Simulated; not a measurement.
# LiCs2F5Ga, PBE: a self-consistent calculation at fixed positions

Program: an electronic-structure code (development build), plane waves with its own PAW datasets. The cell is a crystal's, with a point defect. It was generated, and needn't be a real material.

## Input

Lengths are in Å, energies in eV and positions fractional. Keys for the starting density, mixing and convergence are left out.

```yaml
crystal:
  lattice:
    - [3.137509, 5.346928, -0.100534]
    - [-3.133771, 5.34477, -0.028569]
    - [-0.058571, -0.060665, 4.99148]
  atoms:
    - { symbol: Li, position: [0.994364, 0.984438, 0.498454] }
    - { symbol: Cs, position: [0.347222, 0.342466, 0.251263] }
    - { symbol: Cs, position: [0.663978, 0.687599, 0.718307] }
    - { symbol: F, position: [0.707895, 0.150096, 0.781561] }
    - { symbol: F, position: [0.159488, 0.722931, 0.750528] }
    - { symbol: F, position: [0.247837, 0.856591, 0.26569] }
    - { symbol: F, position: [0.888116, 0.823385, 0.231883] }
    - { symbol: F, position: [0.857737, 0.272596, 0.230795] }
    - { symbol: Ga, position: [0.025627, 0.975341, 0.972684] }
kpoints:
  mp_grid: { grid: [4, 4, 4], shift: [0.5, 0.0, 0.0] }
magnetization:
  spin_polarized: false
scf:
  occupations: { method: fermi_dirac }
  lower_state_search: "off"
hamiltonian:
  pseudopotentials: { kind: paw }
  xc: pbe
basis:
  ecutwfc: 420
```

## Result

- Free energy: -19378.8718 eV per cell, -2153.2080 eV per atom (its zero depends on the PAW datasets)
- Energy extrapolated to zero smearing: -19378.8239 eV per cell
- Valence electrons: 69
- k-points at the start of the run: 32
- Spin: not polarised

Electrons near each atom are the smooth valence density's integral over a sphere (radii in Å: Li 1.40, Cs 1.40, F 0.96, Ga 1.40). The spheres may overlap, only waves up to 11 Å⁻¹ are summed, and the values aren't ionic charges.

| Atom | Electrons |
|---|---|
| Li 1 | 3.99 |
| Cs 2 | 6.70 |
| Cs 3 | 6.70 |
| F 4 | 6.70 |
| F 5 | 6.77 |
| F 6 | 6.76 |
| F 7 | 6.72 |
| F 8 | 6.69 |
| Ga 9 | 13.05 |

Long-wave Fourier components of the smooth valence density, as its integral over the cell times exp(-iG·r), in electrons:

| h k l | d, Å | Re | Im |
|---|---|---|---|
| 1 0 0 | 5.409 | 17.9 | 2.20 |
| 0 1 0 | 5.408 | 16.6 | 8.09 |
| 1 1 0 | 5.345 | 24.8 | 8.03 |
| 0 0 1 | 4.989 | 9.46 | -4.87 |
| 1 0 -1 | 3.728 | 13.6 | 5.17 |
| 1 1 -1 | 3.692 | 12.3 | 0.11 |
| 0 1 1 | 3.681 | 3.84 | -1.65 |
| 0 1 -1 | 3.653 | 12.9 | -0.38 |
| 1 0 1 | 3.610 | 3.96 | -4.33 |
| 1 1 1 | 3.604 | 5.00 | 3.20 |
| 1 -1 0 | 3.135 | 2.62 | -5.70 |
| 2 1 0 | 3.098 | 15.0 | -2.33 |
| 1 2 0 | 3.098 | 13.6 | 2.77 |
| 2 0 0 | 2.704 | -4.22 | 0.23 |

This state isn't known to be the ground state.
